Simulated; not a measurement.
# CrFe, revPBE: a self-consistent calculation at fixed positions

Program: an electronic-structure code (development build), plane waves with its own PAW datasets. The cell is a known structure type with other elements put in, at an estimated volume. It was generated, and needn't be a real material.

## Input

Lengths are in Å, energies in eV and positions fractional. Keys for the starting density, mixing and convergence are left out.

```yaml
crystal:
  lattice:
    - [2.53346617, 0.0, 0.0]
    - [-1.26673308, 2.19404606, 0.0]
    - [0.0, 0.0, 4.10421519]
  atoms:
    - { symbol: Cr, position: [0.333333333, 0.666666667, 0.25], spin: 2.54, spin_axis: [0.65443, 0.72278, -0.22206] }
    - { symbol: Fe, position: [0.666666667, 0.333333333, 0.75], spin: 3.39, spin_axis: [0.02444, 0.75703, -0.65292] }
kpoints:
  mp_grid: { grid: [8, 8, 5], shift: [0.0, 0.0, 0.5] }
magnetization:
  noncollinear: true
  spin_orbit: false
scf:
  occupations: { method: fermi_dirac, width: 0.1432 }
hamiltonian:
  pseudopotentials: { kind: paw }
  xc: revpbe
basis:
  ecutwfc: 420
```

## Result

The moments were held by a constraint that the input above leaves out: spin_locking {"lock_directions": true}.

- Free energy: -7864.5341 eV per cell, -3932.2671 eV per atom (its zero depends on the PAW datasets)
- Energy extrapolated to zero smearing: -7864.4393 eV per cell
- Valence electrons: 30
- k-points at the start of the run: 30
- Spin: spinor wavefunctions, with every site's spin moment under 0.01 μB

Electrons near each atom are the smooth valence density's integral over a sphere (radii in Å: Cr 1.40, Fe 1.40). The spheres may overlap, only waves up to 11 Å⁻¹ are summed, and the values aren't ionic charges.

| Atom | Electrons |
|---|---|
| Cr 1 | 13.92 |
| Fe 2 | 16.18 |

Long-wave Fourier components of the smooth valence density, as its integral over the cell times exp(-iG·r), in electrons:

| h k l | d, Å | Re | Im |
|---|---|---|---|
| 0 0 1 | 4.104 | 0.00 | 2.09 |
| 1 0 0 | 2.194 | -8.16 | 1.65 |
| 0 1 0 | 2.194 | -8.16 | -1.65 |
| 1 -1 0 | 2.194 | -8.16 | -1.65 |
| 0 0 2 | 2.052 | -15.3 | 0.00 |
| 0 1 1 | 1.935 | 12.4 | -0.88 |
| 0 1 -1 | 1.935 | -12.4 | 0.88 |
| 1 0 1 | 1.935 | -12.4 | -0.88 |
| 1 0 -1 | 1.935 | 12.4 | 0.88 |
| 1 -1 1 | 1.935 | 12.4 | -0.88 |
| 1 -1 -1 | 1.935 | -12.4 | 0.88 |
| 0 1 2 | 1.499 | 5.18 | 1.23 |
| 0 1 -2 | 1.499 | 5.18 | 1.23 |
| 1 0 2 | 1.499 | 5.18 | -1.23 |
